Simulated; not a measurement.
# Se8Re4, PBE: a self-consistent calculation at fixed positions

Program: an electronic-structure code (development build), plane waves with its own PAW datasets. The cell is strained, with displaced atoms. It was generated, and needn't be a real material.

## Input

Lengths are in Å, energies in eV and positions fractional. Keys for the starting density, mixing and convergence are left out.

```yaml
crystal:
  lattice:
    - [6.885476, -0.000541, -3.2e-05]
    - [-3.275742, 5.925766, -0.000136]
    - [-0.218934, -2.148787, 6.555007]
  atoms:
    - { symbol: Se, position: [0.37302, 0.443835, 0.220886] }
    - { symbol: Se, position: [0.642594, 0.538514, 0.810433] }
    - { symbol: Re, position: [0.333619, 0.30576, 0.495028] }
    - { symbol: Re, position: [0.685253, 0.717329, 0.50685] }
    - { symbol: Se, position: [0.314883, 0.949072, 0.221686] }
    - { symbol: Se, position: [0.648862, 0.006183, 0.795896] }
    - { symbol: Se, position: [0.160171, 0.005596, 0.722005] }
    - { symbol: Se, position: [0.878224, 0.011224, 0.275337] }
    - { symbol: Se, position: [0.118951, 0.421812, 0.706329] }
    - { symbol: Se, position: [0.883099, 0.514704, 0.298242] }
    - { symbol: Re, position: [0.279206, 0.672721, 0.457629] }
    - { symbol: Re, position: [0.72754, 0.274432, 0.507074] }
kpoints:
  mp_grid: { grid: [3, 3, 3], shift: [0.0, 0.0, 0.0] }
magnetization:
  spin_polarized: false
scf:
  occupations: { method: fermi_dirac }
  lower_state_search: "off"
hamiltonian:
  pseudopotentials: { kind: paw }
  xc: pbe
basis:
  ecutwfc: 420
```

## Result

- Free energy: -87224.4522 eV per cell, -7268.7043 eV per atom (its zero depends on the PAW datasets)
- Energy extrapolated to zero smearing: -87224.3435 eV per cell
- Valence electrons: 188
- k-points at the start of the run: 14
- Spin: not polarised

Electrons near each atom are the smooth valence density's integral over a sphere (radii in Å: Se 1.40, Re 1.40). The spheres may overlap, only waves up to 11 Å⁻¹ are summed, and the values aren't ionic charges.

| Atom | Electrons |
|---|---|
| Se 1 | 15.59 |
| Se 2 | 15.00 |
| Re 3 | 13.99 |
| Re 4 | 13.69 |
| Se 5 | 14.95 |
| Se 6 | 14.89 |
| Se 7 | 14.84 |
| Se 8 | 14.91 |
| Se 9 | 15.22 |
| Se 10 | 15.29 |
| Re 11 | 13.74 |
| Re 12 | 13.51 |

Long-wave Fourier components of the smooth valence density, as its integral over the cell times exp(-iG·r), in electrons:

| h k l | d, Å | Re | Im |
|---|---|---|---|
| 0 0 1 | 6.555 | -49.9 | -3.74 |
| 1 0 0 | 5.922 | -9.43 | -2.29 |
| 1 -1 0 | 5.822 | 11.8 | 4.21 |
| 0 1 0 | 5.631 | -12.1 | -5.21 |
| 0 1 -1 | 5.134 | 9.10 | 0.31 |
| 1 0 -1 | 4.864 | 5.80 | 5.33 |
| 1 -1 1 | 4.693 | -5.25 | -0.94 |
| 1 -1 -1 | 4.078 | 5.82 | -7.95 |
| 1 0 1 | 4.039 | -10.2 | -0.65 |
| 0 1 1 | 3.735 | 18.7 | 6.25 |
| 2 -1 0 | 3.440 | -12.8 | -1.98 |
| 1 1 -1 | 3.381 | -8.89 | 8.71 |
| 1 1 0 | 3.322 | 0.95 | -4.11 |
| 0 1 -2 | 3.317 | -6.64 | 6.96 |

This state isn't known to be the ground state.
